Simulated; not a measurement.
# Pt3Sn3Pb3, PBE: a self-consistent calculation at fixed positions

Program: an electronic-structure code (development build), plane waves with its own PAW datasets. The cell is a known structure type with other elements put in, then strained and with its atoms displaced. It was generated, and needn't be a real material.

## Input

Lengths are in Å, energies in eV and positions fractional. Keys for the starting density, mixing and convergence are left out.

```yaml
crystal:
  lattice:
    - [8.154968, -0.00331, -0.01369]
    - [-4.08035, 6.959981, -0.015088]
    - [-0.006776, -0.012536, 3.953224]
  atoms:
    - { symbol: Pt, position: [0.334672, 0.688175, 0.979531] }
    - { symbol: Pt, position: [0.637055, 0.338247, 0.052275] }
    - { symbol: Sn, position: [0.582358, 0.993514, 0.503626] }
    - { symbol: Sn, position: [0.403728, 0.398806, 0.595125] }
    - { symbol: Sn, position: [0.004024, 0.597413, 0.491861] }
    - { symbol: Pb, position: [0.222564, 0.007041, 0.029155] }
    - { symbol: Pb, position: [0.751961, 0.781718, 0.063068] }
    - { symbol: Pb, position: [0.970439, 0.234453, 0.004877] }
    - { symbol: Pt, position: [0.064754, 0.041181, 0.493031] }
kpoints:
  mp_grid: { grid: [3, 3, 5], shift: [0.5, 0.0, 0.0] }
magnetization:
  spin_polarized: false
scf:
  occupations: { method: cold, width: 0.0688 }
  lower_state_search: "off"
hamiltonian:
  pseudopotentials: { kind: paw }
  xc: pbe
basis:
  ecutwfc: 420
```

## Result

- Free energy: -91359.8635 eV per cell, -10151.0959 eV per atom (its zero depends on the PAW datasets)
- Energy extrapolated to zero smearing: -91359.8622 eV per cell
- Valence electrons: 138
- k-points at the start of the run: 23
- Spin: not polarised

Electrons near each atom are the smooth valence density's integral over a sphere (radii in Å: Pt 1.40, Sn 1.40, Pb 1.40). The spheres may overlap, only waves up to 11 Å⁻¹ are summed, and the values aren't ionic charges.

| Atom | Electrons |
|---|---|
| Pt 1 | 16.76 |
| Pt 2 | 16.76 |
| Sn 3 | 12.06 |
| Sn 4 | 12.10 |
| Sn 5 | 12.01 |
| Pb 6 | 12.35 |
| Pb 7 | 12.00 |
| Pb 8 | 12.03 |
| Pt 9 | 17.33 |

Long-wave Fourier components of the smooth valence density, as its integral over the cell times exp(-iG·r), in electrons:

| h k l | d, Å | Re | Im |
|---|---|---|---|
| 1 -1 0 | 7.038 | 6.41 | -3.17 |
| 1 0 0 | 7.033 | 1.68 | -6.96 |
| 0 1 0 | 6.958 | 9.01 | -3.40 |
| 2 -1 0 | 4.077 | 12.2 | -4.78 |
| 1 -2 0 | 4.034 | 23.6 | 11.4 |
| 1 1 0 | 4.031 | 18.2 | -4.85 |
| 0 0 1 | 3.953 | 12.1 | -3.54 |
| 2 -2 0 | 3.519 | 6.76 | -10.8 |
| 2 0 0 | 3.517 | 8.96 | -9.80 |
| 0 2 0 | 3.479 | 3.53 | -1.92 |
| 1 0 -1 | 3.455 | -18.8 | 8.51 |
| 1 -1 1 | 3.447 | -12.4 | 4.06 |
| 0 1 -1 | 3.446 | -8.58 | 7.08 |
| 1 -1 -1 | 3.446 | -0.53 | 1.17 |

This state isn't known to be the ground state.
